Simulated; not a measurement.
# Zr10As10H8Y8C4, a composed functional: a self-consistent calculation at fixed positions

Program: an electronic-structure code (development build), plane waves with its own PAW datasets. The cell is a stack of two films. It was generated, and needn't be a real material.

## Input

Lengths are in Å, energies in eV and positions fractional. Keys for the starting density, mixing and convergence are left out.

```yaml
crystal:
  lattice:
    - [3.729741, -0.031081, -0.026108]
    - [-0.047382, 5.650715, 0.034609]
    - [-0.224124, 0.194892, 31.840735]
  atoms:
    - { symbol: Zr, position: [0.872328, 0.418184, 0.029383] }
    - { symbol: Zr, position: [0.443071, 0.871374, 0.089223] }
    - { symbol: Zr, position: [0.86555, 0.404012, 0.149917] }
    - { symbol: Zr, position: [0.38299, 0.879079, 0.201407] }
    - { symbol: Zr, position: [0.820249, 0.37231, 0.262466] }
    - { symbol: Zr, position: [0.328246, 0.863632, 0.32194] }
    - { symbol: Zr, position: [0.805487, 0.457257, 0.380736] }
    - { symbol: Zr, position: [0.372228, 0.924877, 0.436062] }
    - { symbol: Zr, position: [0.947376, 0.428587, 0.495775] }
    - { symbol: Zr, position: [0.376682, 0.886341, 0.560629] }
    - { symbol: As, position: [0.887131, 0.899498, 0.029277] }
    - { symbol: As, position: [0.41236, 0.369049, 0.081718] }
    - { symbol: As, position: [0.859755, 0.847444, 0.143483] }
    - { symbol: As, position: [0.448251, 0.4113, 0.210015] }
    - { symbol: As, position: [0.885376, 0.897392, 0.255855] }
    - { symbol: As, position: [0.36748, 0.41304, 0.324329] }
    - { symbol: As, position: [0.839261, 0.919535, 0.375641] }
    - { symbol: As, position: [0.434288, 0.41978, 0.436089] }
    - { symbol: As, position: [0.952358, 0.880986, 0.502036] }
    - { symbol: As, position: [0.351598, 0.395799, 0.555606] }
    - { symbol: H, position: [0.079047, 0.111996, 0.631062] }
    - { symbol: H, position: [0.573512, 0.144585, 0.738853] }
    - { symbol: H, position: [0.07031, 0.082582, 0.838761] }
    - { symbol: H, position: [0.618002, 0.135988, 0.925549] }
    - { symbol: H, position: [0.519664, 0.926998, 0.658589] }
    - { symbol: H, position: [0.024226, 0.938034, 0.767686] }
    - { symbol: H, position: [0.656967, 0.909564, 0.868681] }
    - { symbol: H, position: [0.026709, 0.895984, 0.969043] }
    - { symbol: "Y", position: [0.094045, 0.73922, 0.639005] }
    - { symbol: "Y", position: [0.641483, 0.735292, 0.735394] }
    - { symbol: "Y", position: [0.057724, 0.720647, 0.829067] }
    - { symbol: "Y", position: [0.611603, 0.780899, 0.94228] }
    - { symbol: "Y", position: [0.564708, 0.331535, 0.670037] }
    - { symbol: "Y", position: [0.106761, 0.291235, 0.772492] }
    - { symbol: "Y", position: [0.535415, 0.270881, 0.86563] }
    - { symbol: "Y", position: [0.10394, 0.301557, 0.964795] }
    - { symbol: C, position: [0.639573, 0.516956, 0.5998] }
    - { symbol: C, position: [0.071985, 0.513561, 0.703981] }
    - { symbol: C, position: [0.614437, 0.557044, 0.802103] }
    - { symbol: C, position: [0.124554, 0.51397, 0.901718] }
kpoints:
  mp_grid: { grid: [5, 3, 1], shift: [0.0, 0.5, 0.0] }
magnetization:
  spin_polarized: false
scf:
  occupations: { method: fermi_dirac }
  lower_state_search: "off"
hamiltonian:
  pseudopotentials: { kind: paw }
  xc: { exchange: rpbe, correlation: lda }
basis:
  ecutwfc: 420
```

## Result

- Free energy: -123708.0216 eV per cell, -3092.7005 eV per atom (its zero depends on the PAW datasets)
- Energy extrapolated to zero smearing: -123707.7403 eV per cell
- Valence electrons: 382
- k-points at the start of the run: 8
- Spin: not polarised

Electrons near each atom are the smooth valence density's integral over a sphere (radii in Å: Zr 1.40, As 1.40, H 0.66, Y 1.40, C 1.06). The spheres may overlap, only waves up to 11 Å⁻¹ are summed, and the values aren't ionic charges.

| Atom | Electrons |
|---|---|
| Zr 1 | 10.52 |
| Zr 2 | 10.28 |
| Zr 3 | 10.15 |
| Zr 4 | 10.26 |
| Zr 5 | 10.41 |
| Zr 6 | 10.22 |
| Zr 7 | 10.44 |
| Zr 8 | 10.06 |
| Zr 9 | 10.22 |
| Zr 10 | 10.13 |
| As 11 | 14.36 |
| As 12 | 14.51 |
| As 13 | 14.76 |
| As 14 | 14.87 |
| As 15 | 14.54 |
| As 16 | 14.61 |
| As 17 | 14.61 |
| As 18 | 14.71 |
| As 19 | 14.53 |
| As 20 | 14.59 |
| H 21 | 0.68 |
| H 22 | 0.72 |
| H 23 | 0.74 |
| H 24 | 0.75 |
| H 25 | 0.73 |
| H 26 | 0.77 |
| H 27 | 0.72 |
| H 28 | 0.76 |
| Y 29 | 9.16 |
| Y 30 | 9.10 |
| Y 31 | 9.26 |
| Y 32 | 8.97 |
| Y 33 | 9.03 |
| Y 34 | 9.01 |
| Y 35 | 9.01 |
| Y 36 | 9.32 |
| C 37 | 3.76 |
| C 38 | 3.86 |
| C 39 | 3.94 |
| C 40 | 3.65 |

Long-wave Fourier components of the smooth valence density, as its integral over the cell times exp(-iG·r), in electrons:

| h k l | d, Å | Re | Im |
|---|---|---|---|
| 0 0 1 | 31.837 | -12.7 | -54.7 |
| 0 0 2 | 15.918 | 8.00 | -5.69 |
| 0 0 3 | 10.612 | -9.05 | -12.4 |
| 0 0 4 | 7.959 | 8.14 | -12.0 |
| 0 0 5 | 6.367 | 2.80 | -0.53 |
| 0 1 0 | 5.650 | -28.8 | 14.9 |
| 0 1 1 | 5.574 | 8.92 | -15.9 |
| 0 1 -1 | 5.551 | 3.09 | 6.94 |
| 0 1 2 | 5.345 | 13.5 | -1.12 |
| 0 0 6 | 5.306 | 0.31 | -17.2 |
| 0 1 -2 | 5.304 | 0.10 | -3.32 |
| 0 1 3 | 5.012 | 2.45 | -2.52 |
| 0 1 -3 | 4.962 | -1.26 | -3.16 |
| 0 1 4 | 4.634 | 2.46 | -6.05 |

This state isn't known to be the ground state.
